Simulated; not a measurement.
# Th2Zn4, PBEsol with spin-orbit coupling: a self-consistent calculation at fixed positions

Program: an electronic-structure code (development build), plane waves with its own PAW datasets. The cell is a known structure type with other elements put in, at an estimated volume. It was generated, and needn't be a real material.

## Input

Lengths are in Å, energies in eV and positions fractional. Keys for the starting density, mixing and convergence are left out.

```yaml
crystal:
  lattice:
    - [0.0, 4.085776, 4.085776]
    - [4.085776, 0.0, 4.085776]
    - [4.085776, 4.085776, 0.0]
  atoms:
    - { symbol: Th, position: [0.0, 0.0, 0.0] }
    - { symbol: Th, position: [0.25, 0.25, 0.25] }
    - { symbol: Zn, position: [0.625, 0.625, 0.625] }
    - { symbol: Zn, position: [0.125, 0.625, 0.625] }
    - { symbol: Zn, position: [0.625, 0.625, 0.125] }
    - { symbol: Zn, position: [0.625, 0.125, 0.625] }
kpoints:
  mp_grid: { grid: [4, 4, 4], shift: [0.0, 0.0, 0.0] }
magnetization:
  noncollinear: true
  spin_orbit: true
scf:
  occupations: { method: fermi_dirac }
hamiltonian:
  pseudopotentials: { kind: paw_fr }
  xc: pbesol
basis:
  ecutwfc: 420
```

## Result

- Free energy: -39380.2390 eV per cell, -6563.3732 eV per atom (its zero depends on the PAW datasets)
- Energy extrapolated to zero smearing: -39380.1767 eV per cell
- Valence electrons: 72
- k-points at the start of the run: 8
- Spin: spinor wavefunctions, with every site's spin moment under 0.01 μB

Electrons near each atom are the smooth valence density's integral over a sphere (radii in Å: Th 1.40, Zn 1.40). The spheres may overlap, only waves up to 11 Å⁻¹ are summed, and the values aren't ionic charges.

| Atom | Electrons |
|---|---|
| Th 1 | 8.51 |
| Th 2 | 8.51 |
| Zn 3 | 11.18 |
| Zn 4 | 11.18 |
| Zn 5 | 11.18 |
| Zn 6 | 11.18 |

Long-wave Fourier components of the smooth valence density, as the integral over the cell of the density times exp(-iG·r), in electrons:

| h k l | d, Å | Re | Im |
|---|---|---|---|
| 0 0 1 | 4.718 | -7.18 | 7.18 |
| 0 1 0 | 4.718 | -7.18 | 7.18 |
| 1 0 0 | 4.718 | -7.18 | 7.18 |
| 1 1 1 | 4.718 | -7.18 | -7.18 |
| 0 1 -1 | 2.889 | 6.80 | 0.00 |
| 1 0 -1 | 2.889 | 6.80 | 0.00 |
| 1 1 2 | 2.889 | 6.80 | 0.00 |
| 1 2 1 | 2.889 | 6.80 | 0.00 |
| 1 -1 0 | 2.889 | 6.80 | 0.00 |
| 2 1 1 | 2.889 | 6.80 | 0.00 |
| 0 1 2 | 2.464 | 12.9 | 12.9 |
| 0 2 1 | 2.464 | 12.9 | 12.9 |
| 1 0 2 | 2.464 | 12.9 | 12.9 |
| 1 1 -1 | 2.464 | 12.9 | -12.9 |

This state isn't known to be the ground state.
